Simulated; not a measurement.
# Ba5Cd2Sb4Zn2, a composed functional: a self-consistent calculation at fixed positions

Program: an electronic-structure code (development build), plane waves with its own PAW datasets. The cell is a known structure type with other elements put in, at an estimated volume. It was generated, and needn't be a real material.

## Input

Lengths are in Å, energies in eV and positions fractional. Keys for the starting density, mixing and convergence are left out.

```yaml
crystal:
  lattice:
    - [0.0, 4.934837, 0.0]
    - [8.635639, -2.467418, 0.0]
    - [-0.345626, 2.467418, -9.028591]
  atoms:
    - { symbol: Ba, position: [0.02659, 0.3501, 0.29692] }
    - { symbol: Ba, position: [0.97341, 0.6499, 0.70308] }
    - { symbol: Ba, position: [0.2997, 0.94944, 0.35004] }
    - { symbol: Ba, position: [0.7003, 0.05056, 0.64996] }
    - { symbol: Ba, position: [0.0, 0.0, 0.0] }
    - { symbol: Cd, position: [0.26114, 0.39981, 0.87753] }
    - { symbol: Cd, position: [0.73886, 0.60019, 0.12247] }
    - { symbol: Sb, position: [0.36548, 0.72058, 0.98962] }
    - { symbol: Sb, position: [0.63452, 0.27942, 0.01038] }
    - { symbol: Sb, position: [0.39272, 0.35212, 0.56668] }
    - { symbol: Sb, position: [0.60728, 0.64788, 0.43332] }
    - { symbol: Zn, position: [0.1297, 0.9462, 0.6868] }
    - { symbol: Zn, position: [0.8703, 0.0538, 0.3132] }
kpoints:
  mp_grid: { grid: [4, 2, 2], shift: [0.0, 0.0, 0.5] }
magnetization:
  spin_polarized: false
scf:
  occupations: { method: fermi_dirac }
  lower_state_search: "off"
hamiltonian:
  pseudopotentials: { kind: paw }
  xc: { exchange: { pbe: 0.81, slater: 0.19 }, correlation: pbesol }
basis:
  ecutwfc: 420
```

## Result

- Free energy: -78464.2686 eV per cell, -6035.7130 eV per atom (its zero depends on the PAW datasets)
- Energy extrapolated to zero smearing: -78464.1571 eV per cell
- Valence electrons: 174
- k-points at the start of the run: 8
- Spin: not polarised

Electrons near each atom are the smooth valence density's integral over a sphere (radii in Å: Ba 1.40, Cd 1.40, Sb 1.40, Zn 1.40). The spheres may overlap, only waves up to 11 Å⁻¹ are summed, and the values aren't ionic charges.

| Atom | Electrons |
|---|---|
| Ba 1 | 7.48 |
| Ba 2 | 7.48 |
| Ba 3 | 7.55 |
| Ba 4 | 7.55 |
| Ba 5 | 7.47 |
| Cd 6 | 18.76 |
| Cd 7 | 18.76 |
| Sb 8 | 13.18 |
| Sb 9 | 13.18 |
| Sb 10 | 13.17 |
| Sb 11 | 13.17 |
| Zn 12 | 11.63 |
| Zn 13 | 11.63 |

Long-wave Fourier components of the smooth valence density, as its integral over the cell times exp(-iG·r), in electrons:

| h k l | d, Å | Re | Im |
|---|---|---|---|
| 0 0 1 | 9.029 | 14.2 | 0.00 |
| 0 1 0 | 8.629 | -16.0 | 0.00 |
| 0 1 -1 | 6.361 | -24.9 | 0.00 |
| 0 1 1 | 6.122 | -10.5 | 0.00 |
| 1 0 0 | 4.601 | -8.01 | 0.00 |
| 1 -1 1 | 4.601 | -8.01 | 0.00 |
| 1 0 1 | 4.577 | 31.4 | 0.00 |
| 1 -1 0 | 4.577 | 31.4 | 0.00 |
| 0 0 2 | 4.514 | 18.0 | 0.00 |
| 0 2 0 | 4.315 | 9.00 | 0.00 |
| 0 1 -2 | 4.064 | -27.9 | 0.00 |
| 0 2 -1 | 3.952 | 13.4 | 0.00 |
| 0 1 2 | 3.939 | -10.2 | 0.00 |
| 0 2 1 | 3.836 | -37.6 | 0.00 |

This state isn't known to be the ground state.
